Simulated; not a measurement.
# Ca2Ni2N2, a composed functional: a self-consistent calculation at fixed positions

Program: an electronic-structure code (development build), plane waves with its own PAW datasets. The cell matches entry 1005001 of the Crystallography Open Database, at 1.013 times its volume per atom.

## Input

Lengths are in Å, energies in eV and positions fractional. Keys for the starting density, mixing and convergence are left out.

```yaml
crystal:
  lattice:
    - [3.59661388, 0.0, 0.0]
    - [0.0, 3.59661388, 0.0]
    - [0.0, 0.0, 7.04035987]
  atoms:
    - { symbol: Ca, position: [0.0, 0.0, 0.25] }
    - { symbol: Ca, position: [0.0, 0.0, 0.75] }
    - { symbol: Ni, position: [0.5, 0.5, 0.0] }
    - { symbol: Ni, position: [0.5, 0.5, 0.5] }
    - { symbol: "N", position: [0.0, 0.5, 0.0] }
    - { symbol: "N", position: [0.5, 0.0, 0.5] }
kpoints:
  mp_grid: { grid: [5, 5, 3], shift: [0.0, 0.0, 0.0] }
magnetization:
  spin_polarized: false
scf:
  occupations: { method: fermi_dirac }
  lower_state_search: "off"
hamiltonian:
  pseudopotentials: { kind: paw }
  xc: { exchange: { rpw86: 0.56, rpbe: 0.44 }, correlation: lda }
basis:
  ecutwfc: 420
```

## Result

- Free energy: -16268.7868 eV per cell, -2711.4645 eV per atom (its zero depends on the PAW datasets)
- Energy extrapolated to zero smearing: -16268.7111 eV per cell
- Valence electrons: 66
- k-points at the start of the run: 12
- Spin: not polarised

Electrons near each atom are the smooth valence density's integral over a sphere (radii in Å: Ca 1.40, Ni 1.38, N 1.02). The spheres may overlap, only waves up to 11 Å⁻¹ are summed, and the values aren't ionic charges.

| Atom | Electrons |
|---|---|
| Ca 1 | 8.63 |
| Ca 2 | 8.63 |
| Ni 3 | 18.32 |
| Ni 4 | 18.32 |
| N 5 | 5.01 |
| N 6 | 5.01 |

Long-wave Fourier components of the smooth valence density, as its integral over the cell times exp(-iG·r), in electrons:

| h k l | d, Å | Re | Im |
|---|---|---|---|
| 0 1 0 | 3.597 | -16.4 | 0.00 |
| 1 0 0 | 3.597 | -16.4 | 0.00 |
| 0 0 2 | 3.520 | 24.2 | 0.00 |
| 0 1 1 | 3.203 | -7.31 | 0.00 |
| 0 1 -1 | 3.203 | -7.31 | 0.00 |
| 1 0 1 | 3.203 | 7.31 | 0.00 |
| 1 0 -1 | 3.203 | 7.31 | 0.00 |
| 1 1 0 | 2.543 | 28.8 | 0.00 |
| 1 -1 0 | 2.543 | 28.8 | 0.00 |
| 0 1 2 | 2.516 | -34.3 | 0.00 |
| 0 1 -2 | 2.516 | -34.3 | 0.00 |
| 1 0 2 | 2.516 | -34.3 | 0.00 |
| 1 0 -2 | 2.516 | -34.3 | 0.00 |
| 1 1 2 | 2.062 | 9.47 | 0.00 |

This state isn't known to be the ground state.
